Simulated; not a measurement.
# F6CoBr, a composed functional: a self-consistent calculation at fixed positions

Program: an electronic-structure code (development build), plane waves with its own PAW datasets. The cell is a known structure type with other elements put in, then strained and with its atoms displaced. It was generated, and needn't be a real material.

## Input

Lengths are in Å, energies in eV and positions fractional. Keys for the starting density, mixing and convergence are left out.

```yaml
crystal:
  lattice:
    - [5.411515, -0.004162, 0.04988]
    - [-2.709362, 4.906032, 0.079773]
    - [0.046858, -3.161534, 4.701789]
  atoms:
    - { symbol: F, position: [0.485246, 0.280265, 0.328236] }
    - { symbol: F, position: [0.031138, 0.455673, 0.252215] }
    - { symbol: F, position: [0.807502, 0.842219, 0.283808] }
    - { symbol: F, position: [0.575673, 0.772498, 0.755371] }
    - { symbol: F, position: [0.023859, 0.602224, 0.783763] }
    - { symbol: F, position: [0.214148, 0.192907, 0.76676] }
    - { symbol: Co, position: [0.511428, 0.041197, 0.513661] }
    - { symbol: Br, position: [0.991844, 0.001738, 0.97938] }
kpoints:
  mp_grid: { grid: [4, 4, 4], shift: [0.5, 0.5, 0.0] }
magnetization:
  spin_polarized: false
scf:
  occupations: { method: fermi_dirac }
  lower_state_search: "off"
hamiltonian:
  pseudopotentials: { kind: paw }
  xc:
    exchange: { pbe: { weight: 1.0, kappa: 1.181, mu: 0.2436 } }
    correlation: pbe
basis:
  ecutwfc: 420
```

## Result

- Free energy: -12799.8468 eV per cell, -1599.9809 eV per atom (its zero depends on the PAW datasets)
- Energy extrapolated to zero smearing: -12799.6351 eV per cell
- Valence electrons: 66
- k-points at the start of the run: 32
- Spin: not polarised

Electrons near each atom are the smooth valence density's integral over a sphere (radii in Å: F 0.96, Co 1.39, Br 1.40). The spheres may overlap, only waves up to 11 Å⁻¹ are summed, and the values aren't ionic charges.

| Atom | Electrons |
|---|---|
| F 1 | 6.55 |
| F 2 | 6.53 |
| F 3 | 6.53 |
| F 4 | 6.56 |
| F 5 | 6.55 |
| F 6 | 6.57 |
| Co 7 | 15.58 |
| Br 8 | 5.78 |

Long-wave Fourier components of the smooth valence density, as its integral over the cell times exp(-iG·r), in electrons:

| h k l | d, Å | Re | Im |
|---|---|---|---|
| 0 0 1 | 4.768 | -12.4 | 2.30 |
| 0 1 -1 | 4.575 | -4.71 | 2.29 |
| 1 0 0 | 4.544 | -5.98 | 1.16 |
| 1 -1 0 | 4.507 | -4.84 | -2.14 |
| 0 1 0 | 4.128 | 11.7 | -2.24 |
| 1 -1 1 | 3.943 | 11.6 | 4.86 |
| 1 0 -1 | 3.880 | 12.9 | -0.86 |
| 1 0 1 | 2.906 | 24.3 | -3.73 |
| 1 -1 -1 | 2.862 | 14.6 | 4.10 |
| 0 1 -2 | 2.830 | 16.4 | -3.54 |
| 1 -2 1 | 2.799 | -2.00 | 3.94 |
| 1 1 -1 | 2.794 | 1.25 | -3.01 |
| 2 -1 0 | 2.705 | 0.59 | 4.28 |
| 0 1 1 | 2.519 | -14.5 | 7.28 |

This state isn't known to be the ground state.
